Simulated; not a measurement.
# Li4Zn2Sn2Se8, PBE: a self-consistent calculation at fixed positions

Program: an electronic-structure code (development build), plane waves with its own PAW datasets. The cell is strained, with displaced atoms. It was generated, and needn't be a real material.

## Input

Lengths are in Å, energies in eV and positions fractional. Keys for the starting density, mixing and convergence are left out.

```yaml
crystal:
  lattice:
    - [6.785653, 0.018555, -0.01377]
    - [0.019514, 7.104363, 0.026498]
    - [-0.024515, 0.031351, 8.379382]
  atoms:
    - { symbol: Li, position: [0.386805, 0.198795, 0.316386] }
    - { symbol: Li, position: [0.924758, 0.859734, 0.860627] }
    - { symbol: Li, position: [0.419319, 0.700414, 0.106098] }
    - { symbol: Li, position: [0.887029, 0.432156, 0.624392] }
    - { symbol: Zn, position: [0.379266, 0.692936, 0.644716] }
    - { symbol: Zn, position: [0.849377, 0.329307, 0.118325] }
    - { symbol: Sn, position: [0.862397, 0.786468, 0.359398] }
    - { symbol: Sn, position: [0.349071, 0.161834, 0.860891] }
    - { symbol: Se, position: [0.514464, 0.815283, 0.387557] }
    - { symbol: Se, position: [0.984237, 0.146588, 0.848601] }
    - { symbol: Se, position: [0.532013, 0.346392, 0.608014] }
    - { symbol: Se, position: [0.964852, 0.674131, 0.138979] }
    - { symbol: Se, position: [0.469279, 0.875702, 0.835725] }
    - { symbol: Se, position: [0.973468, 0.112617, 0.331606] }
    - { symbol: Se, position: [0.983726, 0.710724, 0.620874] }
    - { symbol: Se, position: [0.503947, 0.331869, 0.127605] }
kpoints:
  mp_grid: { grid: [3, 3, 2], shift: [0.0, 0.0, 0.5] }
magnetization:
  spin_polarized: false
scf:
  occupations: { method: fermi_dirac }
  lower_state_search: "off"
hamiltonian:
  pseudopotentials: { kind: paw }
  xc: pbe
basis:
  ecutwfc: 420
```

## Result

- Free energy: -63264.3109 eV per cell, -3954.0194 eV per atom (its zero depends on the PAW datasets)
- Energy extrapolated to zero smearing: -63264.3104 eV per cell
- Valence electrons: 192
- k-points at the start of the run: 9
- Spin: not polarised

Electrons near each atom are the smooth valence density's integral over a sphere (radii in Å: Li 1.40, Zn 1.40, Sn 1.40, Se 1.40). The spheres may overlap, only waves up to 11 Å⁻¹ are summed, and the values aren't ionic charges.

| Atom | Electrons |
|---|---|
| Li 1 | 3.09 |
| Li 2 | 3.21 |
| Li 3 | 2.56 |
| Li 4 | 3.05 |
| Zn 5 | 11.37 |
| Zn 6 | 11.20 |
| Sn 7 | 12.85 |
| Sn 8 | 12.44 |
| Se 9 | 15.19 |
| Se 10 | 15.11 |
| Se 11 | 14.91 |
| Se 12 | 15.39 |
| Se 13 | 15.50 |
| Se 14 | 15.11 |
| Se 15 | 15.28 |
| Se 16 | 15.14 |

Long-wave Fourier components of the smooth valence density, as the integral over the cell of the density times exp(-iG·r), in electrons:

| h k l | d, Å | Re | Im |
|---|---|---|---|
| 0 0 1 | 8.379 | -2.73 | 0.72 |
| 0 1 0 | 7.104 | 10.1 | 8.02 |
| 1 0 0 | 6.785 | -0.74 | 11.1 |
| 0 1 1 | 5.439 | 3.00 | -22.1 |
| 0 1 -1 | 5.399 | 2.42 | -37.0 |
| 1 0 -1 | 5.286 | -20.8 | 12.7 |
| 1 0 1 | 5.261 | 28.7 | -22.8 |
| 1 1 0 | 4.920 | 5.79 | -0.18 |
| 1 -1 0 | 4.893 | 6.95 | -14.5 |
| 1 1 1 | 4.246 | 2.40 | -7.25 |
| 1 -1 -1 | 4.242 | -6.94 | 2.22 |
| 1 1 -1 | 4.240 | -14.6 | -9.41 |
| 1 -1 1 | 4.210 | -10.9 | -16.2 |
| 0 0 2 | 4.190 | -21.1 | -3.69 |

This state isn't known to be the ground state.
